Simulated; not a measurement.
# ISb, a composed functional: a self-consistent calculation at fixed positions

Program: an electronic-structure code (development build), plane waves with its own PAW datasets. The cell is a known structure type with other elements put in, at an estimated volume. It was generated, and needn't be a real material.

## Input

Lengths are in Å, energies in eV and positions fractional. Keys for the starting density, mixing and convergence are left out.

```yaml
crystal:
  lattice:
    - [3.837887, 0.0, 0.0]
    - [0.0, 3.837887, 0.0]
    - [0.0, 0.0, 3.837887]
  atoms:
    - { symbol: I, position: [0.5, 0.5, 0.5] }
    - { symbol: Sb, position: [0.0, 0.0, 0.0] }
kpoints:
  mp_grid: { grid: [3, 3, 3], shift: [0, 0, 0] }
magnetization:
  spin_polarized: false
scf:
  occupations: { method: methfessel_paxton, width: 0.2299 }
hamiltonian:
  pseudopotentials: { kind: paw }
  xc: { exchange: pbe, correlation: pbe, exx: { coeff: 0.403 } }
basis:
  ecutwfc: 420
```

## Result

The hybrid ran on the mesh above. Its free energy and density were then corrected to a 5×5×5 mesh, by adding the change that a PBE run showed between the two meshes.

- Free energy: -14007.6431 eV per cell, -7003.8216 eV per atom (its zero depends on the PAW datasets)
- Valence electrons: 32
- k-points at the start of the run: 4
- Spin: not polarised

Electrons near each atom are the smooth valence density's integral over a sphere (radii in Å: I 1.40, Sb 1.40). The spheres may overlap, only waves up to 11 Å⁻¹ are summed, and the values aren't ionic charges.

| Atom | Electrons |
|---|---|
| I 1 | 15.02 |
| Sb 2 | 12.80 |

Long-wave Fourier components of the smooth valence density, as its integral over the cell times exp(-iG·r), in electrons:

| h k l | d, Å | Re | Im |
|---|---|---|---|
| 0 0 1 | 3.838 | -1.61 | 0.00 |
| 0 1 0 | 3.838 | -1.61 | 0.00 |
| 1 0 0 | 3.838 | -1.61 | 0.00 |
| 0 1 1 | 2.714 | 17.2 | 0.00 |
| 0 1 -1 | 2.714 | 17.2 | 0.00 |
| 1 0 1 | 2.714 | 17.2 | 0.00 |
| 1 0 -1 | 2.714 | 17.2 | 0.00 |
| 1 1 0 | 2.714 | 17.2 | 0.00 |
| 1 -1 0 | 2.714 | 17.2 | 0.00 |
| 1 1 1 | 2.216 | -0.76 | 0.00 |
| 1 1 -1 | 2.216 | -0.76 | 0.00 |
| 1 -1 1 | 2.216 | -0.76 | 0.00 |
| 1 -1 -1 | 2.216 | -0.76 | 0.00 |
| 0 0 2 | 1.919 | 11.7 | 0.00 |

A later search on this cell and these settings reached a state 51 meV per atom lower, so the state above isn't the ground state.
